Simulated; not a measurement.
# Br8Pa2, LDA: a self-consistent calculation at fixed positions

Program: an electronic-structure code (development build), plane waves with its own PAW datasets. The cell is a crystal's, with a point defect. It was generated, and needn't be a real material.

## Input

Lengths are in Å, energies in eV and positions fractional. Keys for the starting density, mixing and convergence are left out.

```yaml
crystal:
  lattice:
    - [-4.455927, 4.45378, 4.127019]
    - [4.614072, -4.350358, 4.187706]
    - [4.524085, 4.418516, -4.012328]
  atoms:
    - { symbol: Br, position: [0.337386, 0.773339, 0.561178] }
    - { symbol: Br, position: [0.813416, 0.737924, 0.451342] }
    - { symbol: Br, position: [0.768249, 0.819622, 0.924671] }
    - { symbol: Br, position: [0.826143, 0.362557, 0.056658] }
    - { symbol: Pa, position: [0.625368, 0.219545, 0.416145] }
    - { symbol: Br, position: [0.168671, 0.617364, 0.886396] }
    - { symbol: Br, position: [0.249637, 0.20305, 0.046985] }
    - { symbol: Br, position: [0.238093, 0.278244, 0.560203] }
    - { symbol: Pa, position: [0.130802, 0.878725, 0.261116] }
    - { symbol: Br, position: [0.915176, 0.159967, 0.790491] }
kpoints:
  mp_grid: { grid: [3, 3, 3], shift: [0.0, 0.0, 0.0] }
magnetization:
  spin_polarized: false
scf:
  occupations: { method: gaussian, width: 0.0591 }
  lower_state_search: "off"
hamiltonian:
  pseudopotentials: { kind: paw }
  xc: lda
basis:
  ecutwfc: 420
```

## Result

- Free energy: -48112.2232 eV per cell, -4811.2223 eV per atom (its zero depends on the PAW datasets)
- Energy extrapolated to zero smearing: -48112.1992 eV per cell
- Valence electrons: 82
- k-points at the start of the run: 14
- Spin: not polarised

Electrons near each atom are the smooth valence density's integral over a sphere (radii in Å: Br 1.40, Pa 1.40). The spheres may overlap, only waves up to 11 Å⁻¹ are summed, and the values aren't ionic charges.

| Atom | Electrons |
|---|---|
| Br 1 | 5.99 |
| Br 2 | 5.96 |
| Br 3 | 6.03 |
| Br 4 | 5.99 |
| Pa 5 | 9.52 |
| Br 6 | 5.97 |
| Br 7 | 6.04 |
| Br 8 | 6.00 |
| Pa 9 | 9.58 |
| Br 10 | 6.08 |

Long-wave Fourier components of the smooth valence density, as its integral over the cell times exp(-iG·r), in electrons:

| h k l | d, Å | Re | Im |
|---|---|---|---|
| 0 0 1 | 6.409 | -3.41 | -4.03 |
| 1 -1 0 | 6.317 | -2.64 | -7.99 |
| 0 1 0 | 6.265 | 7.55 | -2.45 |
| 1 0 0 | 6.140 | 10.3 | -2.88 |
| 1 0 -1 | 6.033 | 12.1 | -0.38 |
| 0 1 -1 | 5.989 | -3.92 | 4.86 |
| 1 -1 -1 | 4.566 | 21.0 | 3.31 |
| 1 -1 1 | 4.435 | -16.6 | 6.29 |
| 1 1 -1 | 4.154 | -2.92 | 0.38 |
| 0 1 1 | 3.733 | -2.75 | -4.23 |
| 1 0 1 | 3.670 | 7.75 | 1.81 |
| 1 -2 0 | 3.663 | 3.63 | -4.77 |
| 1 0 -2 | 3.601 | 3.04 | 2.74 |
| 2 -1 -1 | 3.599 | -2.36 | 0.14 |

This state isn't known to be the ground state.
